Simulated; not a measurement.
# Tl3Y3O3, ωPBEh: a self-consistent calculation at fixed positions

Program: an electronic-structure code (development build), plane waves with its own PAW datasets. The cell is a known structure type with other elements put in, then strained and with its atoms displaced. It was generated, and needn't be a real material.

## Input

Lengths are in Å, energies in eV and positions fractional. Keys for the starting density, mixing and convergence are left out.

```yaml
crystal:
  lattice:
    - [3.450344, 6.022787, 0.00493]
    - [-3.410623, 5.999854, 0.019027]
    - [-0.008637, 0.008475, 4.232133]
  atoms:
    - { symbol: Tl, position: [0.330524, 0.331174, 0.493751] }
    - { symbol: Tl, position: [0.661008, 0.666465, 0.497993] }
    - { symbol: "Y", position: [0.575263, 0.425766, 0.993772] }
    - { symbol: "Y", position: [0.416866, 0.000401, 0.002878] }
    - { symbol: "Y", position: [0.987772, 0.581131, 0.994977] }
    - { symbol: Tl, position: [0.000664, 0.009313, 0.972421] }
    - { symbol: O, position: [0.223106, 0.757531, 0.510766] }
    - { symbol: O, position: [0.75627, 0.99671, 0.475728] }
    - { symbol: O, position: [0.996206, 0.23226, 0.514218] }
kpoints:
  mp_grid: { grid: [2, 2, 3], shift: [0, 0, 0] }
magnetization:
  spin_polarized: false
scf:
  occupations: { method: methfessel_paxton, width: 0.0129 }
hamiltonian:
  pseudopotentials: { kind: paw }
  xc: wpbeh
basis:
  ecutwfc: 420
```

## Result

The hybrid ran on the mesh above. Its free energy and density were then corrected to a 3×3×4 mesh, by adding the change that a PBE run showed between the two meshes.

- Free energy: -47552.3518 eV per cell, -5283.5946 eV per atom (its zero depends on the PAW datasets)
- Valence electrons: 90
- k-points at the start of the run: 8
- Spin: not polarised

Electrons near each atom are the smooth valence density's integral over a sphere (radii in Å: Tl 1.40, Y 1.40, O 0.95). The spheres may overlap, only waves up to 11 Å⁻¹ are summed, and the values aren't ionic charges.

| Atom | Electrons |
|---|---|
| Tl 1 | 11.54 |
| Tl 2 | 11.58 |
| Y 3 | 8.88 |
| Y 4 | 8.91 |
| Y 5 | 8.86 |
| Tl 6 | 11.35 |
| O 7 | 5.42 |
| O 8 | 5.42 |
| O 9 | 5.43 |

Long-wave Fourier components of the smooth valence density, as its integral over the cell times exp(-iG·r), in electrons:

| h k l | d, Å | Re | Im |
|---|---|---|---|
| 1 1 0 | 6.011 | -0.23 | -1.06 |
| 1 0 0 | 5.976 | 0.05 | 0.16 |
| 0 1 0 | 5.942 | 0.02 | -0.24 |
| 0 0 1 | 4.232 | -3.65 | 1.47 |
| 2 1 0 | 3.470 | 13.5 | 1.30 |
| 1 1 1 | 3.467 | 6.58 | 0.72 |
| 1 0 -1 | 3.456 | 4.55 | -1.82 |
| 0 1 1 | 3.456 | 5.31 | 0.05 |
| 1 1 -1 | 3.454 | 4.03 | -3.39 |
| 1 0 1 | 3.451 | 5.93 | 2.28 |
| 1 2 0 | 3.450 | 11.9 | -2.13 |
| 0 1 -1 | 3.438 | 5.22 | -0.68 |
| 1 -1 0 | 3.430 | 13.3 | -1.65 |
| 2 2 0 | 3.006 | 6.53 | -0.82 |

This state isn't known to be the ground state.
